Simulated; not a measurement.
# F12Cd2Sn2, a composed functional: a self-consistent calculation at fixed positions

Program: an electronic-structure code (development build), plane waves with its own PAW datasets. The cell is a slab in vacuum. It was generated, and needn't be a real material.

## Input

Lengths are in Å, energies in eV and positions fractional. Keys for the starting density, mixing and convergence are left out.

```yaml
crystal:
  lattice:
    - [5.374387, 0.0, 0.0]
    - [-0.003017, -5.735558, 0.0]
    - [0.0, 0.0, 24.30269204]
  atoms:
    - { symbol: F, position: [0.068472, 0.925327, 0.45953017] }
    - { symbol: F, position: [0.551228, 0.489812, 0.61899199] }
    - { symbol: F, position: [0.548754, 0.841839, 0.49355298] }
    - { symbol: F, position: [0.044624, 0.399681, 0.65024451] }
    - { symbol: F, position: [0.646027, 0.092548, 0.39329373] }
    - { symbol: F, position: [0.153846, 0.671753, 0.55564191] }
    - { symbol: F, position: [0.438874, 0.633434, 0.38435949] }
    - { symbol: F, position: [0.951096, 0.199465, 0.54303281] }
    - { symbol: F, position: [0.954066, 0.727339, 0.34975549] }
    - { symbol: F, position: [0.446307, 0.29633, 0.50948114] }
    - { symbol: F, position: [0.873193, 0.45603, 0.44829377] }
    - { symbol: F, position: [0.353098, 0.027683, 0.61129702] }
    - { symbol: Cd, position: [0.24215, 0.2769, 0.4218687] }
    - { symbol: Cd, position: [0.738316, 0.845447, 0.58525941] }
    - { symbol: Sn, position: [0.751212, 0.775739, 0.42080883] }
    - { symbol: Sn, position: [0.253108, 0.35034, 0.58300172] }
kpoints:
  mp_grid: { grid: [4, 3, 1], shift: [0.5, 0.5, 0.0] }
magnetization:
  spin_polarized: false
scf:
  occupations: { method: gaussian, width: 0.277 }
  lower_state_search: "off"
hamiltonian:
  pseudopotentials: { kind: paw }
  xc: { exchange: r2scan, correlation: pbesol }
efield:
  axis: 3
  dipole_correction: true
basis:
  ecutwfc: 500
```

## Result

- Free energy: -38388.2510 eV per cell, -2399.2657 eV per atom (its zero depends on the PAW datasets)
- Energy extrapolated to zero smearing: -38388.2510 eV per cell
- Valence electrons: 152
- k-points at the start of the run: 6
- Spin: not polarised

Electrons near each atom are the smooth valence density's integral over a sphere (radii in Å: F 0.96, Cd 1.40, Sn 1.40). The spheres may overlap, only waves up to 11 Å⁻¹ are summed, and the values aren't ionic charges.

| Atom | Electrons |
|---|---|
| F 1 | 6.70 |
| F 2 | 6.74 |
| F 3 | 6.70 |
| F 4 | 6.72 |
| F 5 | 6.73 |
| F 6 | 6.72 |
| F 7 | 6.70 |
| F 8 | 6.70 |
| F 9 | 6.69 |
| F 10 | 6.71 |
| F 11 | 6.72 |
| F 12 | 6.73 |
| Cd 13 | 18.20 |
| Cd 14 | 18.16 |
| Sn 15 | 12.26 |
| Sn 16 | 12.44 |

Long-wave Fourier components of the smooth valence density, as its integral over the cell times exp(-iG·r), in electrons:

| h k l | d, Å | Re | Im |
|---|---|---|---|
| 0 0 1 | 24.303 | -129 | 1.70 |
| 0 0 2 | 12.151 | 70.1 | -2.04 |
| 0 0 3 | 8.101 | -5.12 | 0.48 |
| 0 0 4 | 6.076 | -39.8 | 2.32 |
| 0 1 0 | 5.736 | -3.22 | 1.61 |
| 0 1 1 | 5.582 | 6.20 | -2.68 |
| 0 1 -1 | 5.582 | -5.27 | 2.36 |
| 1 0 0 | 5.374 | -0.02 | -2.09 |
| 1 0 1 | 5.248 | 4.18 | 0.53 |
| 1 0 -1 | 5.248 | -2.08 | 3.61 |
| 0 1 2 | 5.187 | 0.74 | -0.83 |
| 0 1 -2 | 5.187 | 9.77 | -5.15 |
| 1 0 2 | 4.915 | -5.59 | 0.45 |
| 1 0 -2 | 4.915 | 1.22 | -4.42 |

This state isn't known to be the ground state.
